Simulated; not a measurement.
# Hf3Si6, r2SCAN: a self-consistent calculation at fixed positions

Program: an electronic-structure code (development build), plane waves with its own PAW datasets. The cell is a slab in vacuum. It was generated, and needn't be a real material.

## Input

Lengths are in Å, energies in eV and positions fractional. Keys for the starting density, mixing and convergence are left out.

```yaml
crystal:
  lattice:
    - [5.060193, 0.0, 0.0]
    - [-2.343435, 4.108936, 0.0]
    - [0.0, 0.0, 16.48002]
  atoms:
    - { symbol: Hf, position: [0.52065, 0.004303, 0.346195] }
    - { symbol: Hf, position: [0.523272, 0.499, 0.203641] }
    - { symbol: Hf, position: [0.011512, 0.507952, 0.070971] }
    - { symbol: Si, position: [0.197441, 0.345536, 0.344151] }
    - { symbol: Si, position: [0.86743, 0.167875, 0.200702] }
    - { symbol: Si, position: [0.69634, 0.834168, 0.067546] }
    - { symbol: Si, position: [0.885917, 0.727594, 0.350829] }
    - { symbol: Si, position: [0.193096, 0.876416, 0.206564] }
    - { symbol: Si, position: [0.324871, 0.151498, 0.073235] }
kpoints:
  mp_grid: { grid: [4, 5, 1], shift: [0.0, 0.5, 0.0] }
magnetization:
  spin_polarized: false
scf:
  occupations: { method: fermi_dirac, width: 0.0552 }
  lower_state_search: "off"
hamiltonian:
  pseudopotentials: { kind: paw }
  xc: r2scan
basis:
  ecutwfc: 500
```

## Result

- Free energy: -51032.0783 eV per cell, -5670.2309 eV per atom (its zero depends on the PAW datasets)
- Energy extrapolated to zero smearing: -51032.0532 eV per cell
- Valence electrons: 102
- k-points at the start of the run: 11
- Spin: not polarised

Electrons near each atom are the smooth valence density's integral over a sphere (radii in Å: Hf 1.40, Si 1.40). The spheres may overlap, only waves up to 11 Å⁻¹ are summed, and the values aren't ionic charges.

| Atom | Electrons |
|---|---|
| Hf 1 | 24.00 |
| Hf 2 | 24.27 |
| Hf 3 | 24.12 |
| Si 4 | 3.30 |
| Si 5 | 3.54 |
| Si 6 | 3.36 |
| Si 7 | 3.24 |
| Si 8 | 3.60 |
| Si 9 | 3.42 |

Long-wave Fourier components of the smooth valence density, as its integral over the cell times exp(-iG·r), in electrons:

| h k l | d, Å | Re | Im |
|---|---|---|---|
| 0 0 1 | 16.480 | 20.6 | -73.5 |
| 0 0 2 | 8.240 | -17.5 | -12.3 |
| 0 0 3 | 5.493 | 12.1 | -16.1 |
| 1 0 0 | 4.396 | -17.9 | 3.29 |
| 1 0 1 | 4.247 | 25.6 | 23.0 |
| 1 0 -1 | 4.247 | 18.7 | -26.1 |
| 1 -1 0 | 4.221 | -17.3 | -0.87 |
| 0 0 4 | 4.120 | -14.1 | -17.9 |
| 0 1 0 | 4.109 | -17.4 | 0.50 |
| 1 -1 1 | 4.089 | -1.99 | 2.97 |
| 1 -1 -1 | 4.089 | 0.42 | -6.43 |
| 0 1 1 | 3.987 | -32.2 | 10.5 |
| 0 1 -1 | 3.987 | -31.8 | -8.73 |
| 1 0 2 | 3.878 | 31.5 | -24.7 |

This state isn't known to be the ground state.
